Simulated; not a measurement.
# Ir4Tl2, r2SCAN: a self-consistent calculation at fixed positions

Program: an electronic-structure code (development build), plane waves with its own PAW datasets. The cell is a known structure type with other elements put in, then strained and with its atoms displaced. It was generated, and needn't be a real material.

## Input

Lengths are in Å, energies in eV and positions fractional. Keys for the starting density, mixing and convergence are left out.

```yaml
crystal:
  lattice:
    - [0.065313, 3.722895, 3.693222]
    - [3.682836, -0.056199, 3.814733]
    - [3.678299, 3.83987, -0.051662]
  atoms:
    - { symbol: Ir, position: [0.556841, 0.664771, 0.607063] }
    - { symbol: Ir, position: [0.10992, 0.609982, 0.654255] }
    - { symbol: Ir, position: [0.612141, 0.697448, 0.159989] }
    - { symbol: Ir, position: [0.648419, 0.123079, 0.691022] }
    - { symbol: Tl, position: [0.036314, 0.092625, 0.961085] }
    - { symbol: Tl, position: [0.248568, 0.289504, 0.208077] }
kpoints:
  mp_grid: { grid: [4, 4, 4], shift: [0.0, 0.0, 0.5] }
magnetization:
  spin_polarized: false
scf:
  occupations: { method: fermi_dirac, width: 0.1391 }
  lower_state_search: "off"
hamiltonian:
  pseudopotentials: { kind: paw }
  xc: r2scan
basis:
  ecutwfc: 500
```

## Result

- Free energy: -70706.4526 eV per cell, -11784.4088 eV per atom (its zero depends on the PAW datasets)
- Energy extrapolated to zero smearing: -70706.2768 eV per cell
- Valence electrons: 94
- k-points at the start of the run: 32
- Spin: not polarised

Electrons near each atom are the smooth valence density's integral over a sphere (radii in Å: Ir 1.40, Tl 1.40). The spheres may overlap, only waves up to 11 Å⁻¹ are summed, and the values aren't ionic charges.

| Atom | Electrons |
|---|---|
| Ir 1 | 16.53 |
| Ir 2 | 16.34 |
| Ir 3 | 16.50 |
| Ir 4 | 16.25 |
| Tl 5 | 11.49 |
| Tl 6 | 11.47 |

Long-wave Fourier components of the smooth valence density, as its integral over the cell times exp(-iG·r), in electrons:

| h k l | d, Å | Re | Im |
|---|---|---|---|
| 0 1 0 | 4.390 | -6.07 | 8.48 |
| 0 0 1 | 4.382 | -3.79 | 13.3 |
| 1 1 1 | 4.309 | -20.7 | 1.00 |
| 1 0 0 | 4.207 | -10.4 | 3.59 |
| 1 0 1 | 3.806 | 2.84 | 1.31 |
| 1 1 0 | 3.776 | -5.29 | -3.36 |
| 0 1 1 | 3.647 | 8.86 | -6.19 |
| 0 1 -1 | 2.744 | 9.72 | -10.0 |
| 1 1 2 | 2.656 | 10.9 | -6.08 |
| 1 2 1 | 2.649 | 5.02 | -9.42 |
| 2 1 1 | 2.621 | 9.02 | -20.3 |
| 1 -1 0 | 2.611 | 8.03 | 14.6 |
| 1 0 -1 | 2.598 | 10.7 | -4.12 |
| 1 0 2 | 2.320 | 10.7 | 10.9 |

This state isn't known to be the ground state.
